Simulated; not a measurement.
# Mg2Au4F6, r2SCAN: a self-consistent calculation at fixed positions

Program: an electronic-structure code (development build), plane waves with its own PAW datasets. The cell is a known structure type with other elements put in, at an estimated volume. It was generated, and needn't be a real material.

## Input

Lengths are in Å, energies in eV and positions fractional. Keys for the starting density, mixing and convergence are left out.

```yaml
crystal:
  lattice:
    - [4.316832, 0.0, 0.0]
    - [0.0, 10.090594, 0.0]
    - [0.0, 0.0, 3.442673]
  atoms:
    - { symbol: Mg, position: [0.25, 0.25, 0.369] }
    - { symbol: Mg, position: [0.75, 0.75, 0.631] }
    - { symbol: Au, position: [0.75, 0.086, 0.82] }
    - { symbol: Au, position: [0.75, 0.414, 0.82] }
    - { symbol: Au, position: [0.25, 0.914, 0.18] }
    - { symbol: Au, position: [0.25, 0.586, 0.18] }
    - { symbol: F, position: [0.75, 0.25, 0.453] }
    - { symbol: F, position: [0.25, 0.75, 0.547] }
    - { symbol: F, position: [0.25, 0.094, 0.869] }
    - { symbol: F, position: [0.25, 0.406, 0.869] }
    - { symbol: F, position: [0.75, 0.906, 0.131] }
    - { symbol: F, position: [0.75, 0.594, 0.131] }
kpoints:
  mp_grid: { grid: [4, 2, 5], shift: [0.0, 0.0, 0.0] }
magnetization:
  spin_polarized: false
scf:
  occupations: { method: fermi_dirac, width: 0.0999 }
  lower_state_search: "off"
hamiltonian:
  pseudopotentials: { kind: paw }
  xc: r2scan
basis:
  ecutwfc: 500
```

## Result

- Free energy: -61356.3988 eV per cell, -5113.0332 eV per atom (its zero depends on the PAW datasets)
- Energy extrapolated to zero smearing: -61356.3730 eV per cell
- Valence electrons: 138
- k-points at the start of the run: 18
- Spin: not polarised

Electrons near each atom are the smooth valence density's integral over a sphere (radii in Å: Mg 1.40, Au 1.40, F 0.96). The spheres may overlap, only waves up to 11 Å⁻¹ are summed, and the values aren't ionic charges.

| Atom | Electrons |
|---|---|
| Mg 1 | 8.83 |
| Mg 2 | 8.83 |
| Au 3 | 18.08 |
| Au 4 | 18.08 |
| Au 5 | 18.08 |
| Au 6 | 18.08 |
| F 7 | 6.82 |
| F 8 | 6.82 |
| F 9 | 6.80 |
| F 10 | 6.80 |
| F 11 | 6.80 |
| F 12 | 6.80 |

Long-wave Fourier components of the smooth valence density, as its integral over the cell times exp(-iG·r), in electrons:

| h k l | d, Å | Re | Im |
|---|---|---|---|
| 0 2 0 | 5.045 | 10.1 | 0.00 |
| 1 1 0 | 3.969 | 12.6 | 0.00 |
| 1 -1 0 | 3.969 | -12.6 | 0.00 |
| 0 0 1 | 3.443 | 16.8 | 0.00 |
| 0 1 1 | 3.258 | 18.8 | 0.00 |
| 0 1 -1 | 3.258 | -18.8 | 0.00 |
| 0 2 1 | 2.844 | 33.5 | 0.00 |
| 0 2 -1 | 2.844 | 33.5 | 0.00 |
| 1 0 1 | 2.692 | -30.3 | 0.00 |
| 1 0 -1 | 2.692 | 30.3 | 0.00 |
| 1 3 0 | 2.653 | 25.4 | 0.00 |
| 1 -3 0 | 2.653 | -25.4 | 0.00 |
| 1 1 1 | 2.601 | 0.93 | 0.00 |
| 1 1 -1 | 2.601 | 0.93 | 0.00 |

This state isn't known to be the ground state.
